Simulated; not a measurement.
# Cs2FeF6Na, PBE +U: a self-consistent calculation at fixed positions

Program: an electronic-structure code (development build), plane waves with its own PAW datasets. The cell is strained, with displaced atoms. It was generated, and needn't be a real material. It carries a charge of +2 e.

## Input

Lengths are in Å, energies in eV and positions fractional. Keys for the starting density, mixing and convergence are left out.

```yaml
crystal:
  lattice:
    - [0.018085, 4.419215, 4.488432]
    - [4.496273, -0.068055, 4.574572]
    - [4.341961, 4.351043, 0.086257]
  atoms:
    - { symbol: Cs, position: [0.250532, 0.2525, 0.242209] }
    - { symbol: Cs, position: [0.748624, 0.748082, 0.751427] }
    - { symbol: Fe, position: [0.995325, 0.992581, 0.993726] }
    - { symbol: F, position: [0.775615, 0.219468, 0.213107] }
    - { symbol: F, position: [0.245633, 0.757403, 0.208731] }
    - { symbol: F, position: [0.211031, 0.776539, 0.790078] }
    - { symbol: F, position: [0.765105, 0.231738, 0.774913] }
    - { symbol: F, position: [0.211642, 0.222798, 0.776429] }
    - { symbol: F, position: [0.774191, 0.782965, 0.207895] }
    - { symbol: Na, position: [0.529379, 0.49568, 0.482787] }
kpoints:
  mp_grid: { grid: [4, 4, 4], shift: [0.5, 0.5, 0.0] }
magnetization:
  spin_polarized: true
scf:
  occupations: { method: gaussian, width: 0.1026 }
hamiltonian:
  pseudopotentials: { kind: paw }
  xc: pbe
  hubbard:
    projectors: all-electron-ortho-atomic
    sites: [{ species: Fe, l: d, u_eff: 3.33 }]
total_charge: 2
basis:
  ecutwfc: 420
```

## Result

- Free energy: -22171.6830 eV per cell, -2217.1683 eV per atom (its zero depends on the PAW datasets)
- Energy extrapolated to zero smearing: -22171.6787 eV per cell
- Valence electrons: 83
- k-points at the start of the run: 32
- Spin: collinear
- Total spin moment of the cell: about 3.0 μB

Electrons near each atom are the smooth valence density's integral over a sphere (radii in Å: Cs 1.40, Fe 1.40, F 0.96, Na 1.40). The spheres may overlap, only waves up to 11 Å⁻¹ are summed, and the values aren't ionic charges. The spin moments are the program's own, from other spheres that don't overlap.

| Atom | Electrons | Spin moment, μB |
|---|---|---|
| Cs 1 | 6.64 | 0.00 |
| Cs 2 | 6.64 | 0.00 |
| Fe 3 | 15.64 | 3.09 |
| F 4 | 6.56 | -0.07 |
| F 5 | 6.53 | -0.15 |
| F 6 | 6.58 | 0.01 |
| F 7 | 6.56 | -0.06 |
| F 8 | 6.53 | -0.12 |
| F 9 | 6.58 | -0.02 |
| Na 10 | 8.16 | 0.00 |

Eigenvalues of the Hubbard occupation matrices (spin up; spin down):

- Fe 3 3d: 0.73 0.80 0.99 0.99 0.99; 0.17 0.18 0.19 0.30 0.33

Long-wave Fourier components of the smooth valence density, as the integral over the cell of the density times exp(-iG·r), in electrons:

| h k l | d, Å | Re | Im |
|---|---|---|---|
| 0 1 0 | 5.244 | 11.4 | 0.41 |
| 1 1 1 | 5.136 | 13.0 | 2.33 |
| 1 0 0 | 5.111 | 11.7 | 2.04 |
| 0 0 1 | 5.006 | 14.6 | -0.08 |
| 1 1 0 | 4.486 | 23.1 | 0.17 |
| 1 0 1 | 4.418 | 22.7 | 1.44 |
| 0 1 1 | 4.406 | 23.2 | 3.35 |
| 1 2 1 | 3.206 | 15.1 | 1.57 |
| 1 -1 0 | 3.169 | 14.3 | -0.46 |
| 2 1 1 | 3.149 | 14.2 | -0.27 |
| 0 1 -1 | 3.146 | 14.8 | 0.50 |
| 1 0 -1 | 3.084 | 14.7 | -3.56 |
| 1 1 2 | 3.073 | 14.9 | 2.36 |
| 1 2 0 | 2.733 | 1.13 | 2.19 |

This state isn't known to be the ground state.
